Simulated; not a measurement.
# GaNb4S8, r2SCAN: a self-consistent calculation at fixed positions

Program: an electronic-structure code (development build), plane waves with its own PAW datasets. The cell is strained, with displaced atoms. It was generated, and needn't be a real material.

## Input

Lengths are in Å, energies in eV and positions fractional. Keys for the starting density, mixing and convergence are left out.

```yaml
crystal:
  lattice:
    - [-0.111346, 4.933831, 4.856286]
    - [4.956298, -0.005468, 4.750408]
    - [4.989362, 4.861016, -0.038531]
  atoms:
    - { symbol: Ga, position: [0.954482, 0.986471, 0.009815] }
    - { symbol: Nb, position: [0.579683, 0.668271, 0.556163] }
    - { symbol: Nb, position: [0.237591, 0.60925, 0.553074] }
    - { symbol: Nb, position: [0.612371, 0.638653, 0.192742] }
    - { symbol: Nb, position: [0.625411, 0.152787, 0.67311] }
    - { symbol: S, position: [0.405331, 0.340248, 0.318754] }
    - { symbol: S, position: [0.887414, 0.377671, 0.376603] }
    - { symbol: S, position: [0.380962, 0.297263, 0.918122] }
    - { symbol: S, position: [0.374631, 0.89101, 0.347391] }
    - { symbol: S, position: [0.867271, 0.861981, 0.854181] }
    - { symbol: S, position: [0.411592, 0.903254, 0.843623] }
    - { symbol: S, position: [0.855985, 0.923664, 0.459829] }
    - { symbol: S, position: [0.843995, 0.381754, 0.906612] }
kpoints:
  mp_grid: { grid: [3, 3, 3], shift: [0.5, 0.5, 0.0] }
magnetization:
  spin_polarized: false
scf:
  occupations: { method: fermi_dirac }
  lower_state_search: "off"
hamiltonian:
  pseudopotentials: { kind: paw }
  xc: r2scan
basis:
  ecutwfc: 500
```

## Result

- Free energy: -29294.6715 eV per cell, -2253.4363 eV per atom (its zero depends on the PAW datasets)
- Energy extrapolated to zero smearing: -29294.6169 eV per cell
- Valence electrons: 113
- k-points at the start of the run: 14
- Spin: not polarised

Electrons near each atom are the smooth valence density's integral over a sphere (radii in Å: Ga 1.40, Nb 1.40, S 1.32). The spheres may overlap, only waves up to 11 Å⁻¹ are summed, and the values aren't ionic charges.

| Atom | Electrons |
|---|---|
| Ga 1 | 12.19 |
| Nb 2 | 11.94 |
| Nb 3 | 11.84 |
| Nb 4 | 12.10 |
| Nb 5 | 12.41 |
| S 6 | 5.25 |
| S 7 | 5.63 |
| S 8 | 5.74 |
| S 9 | 6.65 |
| S 10 | 5.94 |
| S 11 | 5.53 |
| S 12 | 5.59 |
| S 13 | 5.36 |

Long-wave Fourier components of the smooth valence density, as the integral over the cell of the density times exp(-iG·r), in electrons:

| h k l | d, Å | Re | Im |
|---|---|---|---|
| 1 0 0 | 5.786 | -15.6 | 14.7 |
| 0 0 1 | 5.674 | -8.87 | 5.69 |
| 0 1 0 | 5.622 | 1.10 | 12.5 |
| 1 1 1 | 5.617 | -18.2 | -1.90 |
| 0 1 1 | 5.026 | 21.1 | 0.28 |
| 1 0 1 | 4.899 | 14.3 | 4.90 |
| 1 1 0 | 4.821 | 14.0 | 1.60 |
| 1 -1 0 | 3.536 | 9.84 | 9.61 |
| 1 0 -1 | 3.531 | 14.9 | 5.51 |
| 1 1 2 | 3.482 | 15.6 | -1.39 |
| 2 1 1 | 3.460 | 11.5 | -0.53 |
| 1 2 1 | 3.430 | 7.66 | -2.41 |
| 0 1 -1 | 3.413 | 8.39 | -14.5 |
| 1 -1 -1 | 3.054 | 13.8 | 3.94 |

This state isn't known to be the ground state.
